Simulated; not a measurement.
# Ta2S4, Hartree-Fock: a self-consistent calculation at fixed positions

Program: an electronic-structure code (development build), plane waves with its own PAW datasets. The cell matches entry 9007815 of the Crystallography Open Database, at 1.014 times its volume per atom.

## Input

Lengths are in Å, energies in eV and positions fractional. Keys for the starting density, mixing and convergence are left out.

```yaml
crystal:
  lattice:
    - [3.32934688, 0.0, 0.0]
    - [-1.66467344, 2.8833008, 0.0]
    - [0.0, 0.0, 12.15302028]
  atoms:
    - { symbol: Ta, position: [0.0, 0.0, 0.25] }
    - { symbol: Ta, position: [0.0, 0.0, 0.75] }
    - { symbol: S, position: [0.33333, 0.66667, 0.1212] }
    - { symbol: S, position: [0.66666, 0.33333, 0.6212] }
    - { symbol: S, position: [0.33333, 0.66667, 0.3788] }
    - { symbol: S, position: [0.66667, 0.33334, 0.8788] }
kpoints:
  mp_grid: { grid: [4, 4, 1], shift: [0, 0, 0] }
magnetization:
  spin_polarized: false
scf:
  occupations: { method: fermi_dirac, width: 0.0915 }
hamiltonian:
  pseudopotentials: { kind: paw }
  xc: hf
basis:
  ecutwfc: 420
```

## Result

The hybrid ran on the mesh above. Its free energy and density were then corrected to a 6×6×2 mesh, by adding the change that a PBE run showed between the two meshes.

- Free energy: -23167.4839 eV per cell, -3861.2473 eV per atom (its zero depends on the PAW datasets)
- Valence electrons: 50
- k-points at the start of the run: 4
- Spin: not polarised

Electrons near each atom are the smooth valence density's integral over a sphere (radii in Å: Ta 1.40, S 1.32). The spheres may overlap, only waves up to 11 Å⁻¹ are summed, and the values aren't ionic charges.

| Atom | Electrons |
|---|---|
| Ta 1 | 11.09 |
| Ta 2 | 11.09 |
| S 3 | 5.55 |
| S 4 | 5.55 |
| S 5 | 5.55 |
| S 6 | 5.55 |

Long-wave Fourier components of the smooth valence density, as its integral over the cell times exp(-iG·r), in electrons:

| h k l | d, Å | Re | Im |
|---|---|---|---|
| 0 0 2 | 6.077 | -20.2 | 0.00 |
| 0 0 4 | 3.038 | 2.28 | 0.00 |
| 0 1 0 | 2.883 | 7.24 | 0.00 |
| 1 0 0 | 2.883 | 7.24 | 0.00 |
| 1 -1 0 | 2.883 | 7.24 | 0.00 |
| 0 1 1 | 2.805 | 5.68 | 0.00 |
| 0 1 -1 | 2.805 | -5.68 | 0.00 |
| 1 0 1 | 2.805 | -5.68 | 0.00 |
| 1 0 -1 | 2.805 | 5.68 | 0.00 |
| 1 -1 1 | 2.805 | 5.68 | 0.00 |
| 1 -1 -1 | 2.805 | -5.68 | 0.00 |
| 0 1 2 | 2.605 | -10.7 | 0.00 |
| 0 1 -2 | 2.605 | -10.7 | 0.00 |
| 1 0 2 | 2.605 | -10.7 | 0.00 |

This state isn't known to be the ground state.
